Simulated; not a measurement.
# Ba2Mg4Li4Si4, r2SCAN: a self-consistent calculation at fixed positions

Program: an electronic-structure code (development build), plane waves with its own PAW datasets. The cell is a slab in vacuum. It was generated, and needn't be a real material.

## Input

Lengths are in Å, energies in eV and positions fractional. Keys for the starting density, mixing and convergence are left out.

```yaml
crystal:
  lattice:
    - [4.691929, 0.0, 0.0]
    - [-2.922268, -8.756091, 0.0]
    - [0.0, 0.0, 24.2366838]
  atoms:
    - { symbol: Ba, position: [0.128022, 0.980505, 0.38244832] }
    - { symbol: Ba, position: [0.682879, 0.890218, 0.54944856] }
    - { symbol: Mg, position: [0.955817, 0.594196, 0.35974847] }
    - { symbol: Mg, position: [0.453296, 0.525414, 0.52137743] }
    - { symbol: Mg, position: [0.492953, 0.386083, 0.40458055] }
    - { symbol: Mg, position: [0.955793, 0.345827, 0.57796706] }
    - { symbol: Li, position: [0.846947, 0.26025, 0.45952959] }
    - { symbol: Li, position: [0.370332, 0.133467, 0.61854305] }
    - { symbol: Li, position: [0.092638, 0.647911, 0.46527452] }
    - { symbol: Li, position: [0.655908, 0.57318, 0.64929196] }
    - { symbol: Si, position: [0.805644, 0.249309, 0.35070805] }
    - { symbol: Si, position: [0.295388, 0.192131, 0.50372891] }
    - { symbol: Si, position: [0.588167, 0.684393, 0.42063357] }
    - { symbol: Si, position: [0.122808, 0.596421, 0.5890797] }
kpoints:
  mp_grid: { grid: [4, 2, 1], shift: [0.0, 0.0, 0.0] }
magnetization:
  spin_polarized: false
scf:
  occupations: { method: cold, width: 0.0288 }
  lower_state_search: "off"
hamiltonian:
  pseudopotentials: { kind: paw }
  xc: r2scan
efield:
  axis: 3
  dipole_correction: true
basis:
  ecutwfc: 500
```

## Result

- Free energy: -23009.0752 eV per cell, -1643.5054 eV per atom (its zero depends on the PAW datasets)
- Energy extrapolated to zero smearing: -23009.0746 eV per cell
- Valence electrons: 88
- k-points at the start of the run: 6
- Spin: not polarised

Electrons near each atom are the smooth valence density's integral over a sphere (radii in Å: Ba 1.40, Mg 1.40, Li 1.40, Si 1.40). The spheres may overlap, only waves up to 11 Å⁻¹ are summed, and the values aren't ionic charges.

| Atom | Electrons |
|---|---|
| Ba 1 | 7.35 |
| Ba 2 | 7.35 |
| Mg 3 | 8.85 |
| Mg 4 | 9.00 |
| Mg 5 | 9.01 |
| Mg 6 | 9.08 |
| Li 7 | 2.77 |
| Li 8 | 2.38 |
| Li 9 | 2.76 |
| Li 10 | 2.41 |
| Si 11 | 2.97 |
| Si 12 | 3.04 |
| Si 13 | 3.25 |
| Si 14 | 3.32 |

Long-wave Fourier components of the smooth valence density, as its integral over the cell times exp(-iG·r), in electrons:

| h k l | d, Å | Re | Im |
|---|---|---|---|
| 0 0 1 | 24.237 | -72.4 | -10.8 |
| 0 0 2 | 12.118 | 35.7 | 11.9 |
| 0 1 0 | 8.756 | -20.1 | -3.92 |
| 0 1 1 | 8.235 | 17.4 | 4.92 |
| 0 1 -1 | 8.235 | 15.9 | 1.90 |
| 0 0 3 | 8.079 | 0.64 | -1.94 |
| 0 1 2 | 7.097 | -9.97 | -3.94 |
| 0 1 -2 | 7.097 | -6.99 | -0.31 |
| 0 0 4 | 6.059 | -19.6 | -12.2 |
| 0 1 3 | 5.938 | 1.86 | 0.81 |
| 0 1 -3 | 5.938 | -0.93 | -0.27 |
| 0 1 4 | 4.982 | 3.55 | 4.12 |
| 0 1 -4 | 4.982 | 3.17 | 0.75 |
| 0 0 5 | 4.847 | 18.7 | 21.3 |

This state isn't known to be the ground state.
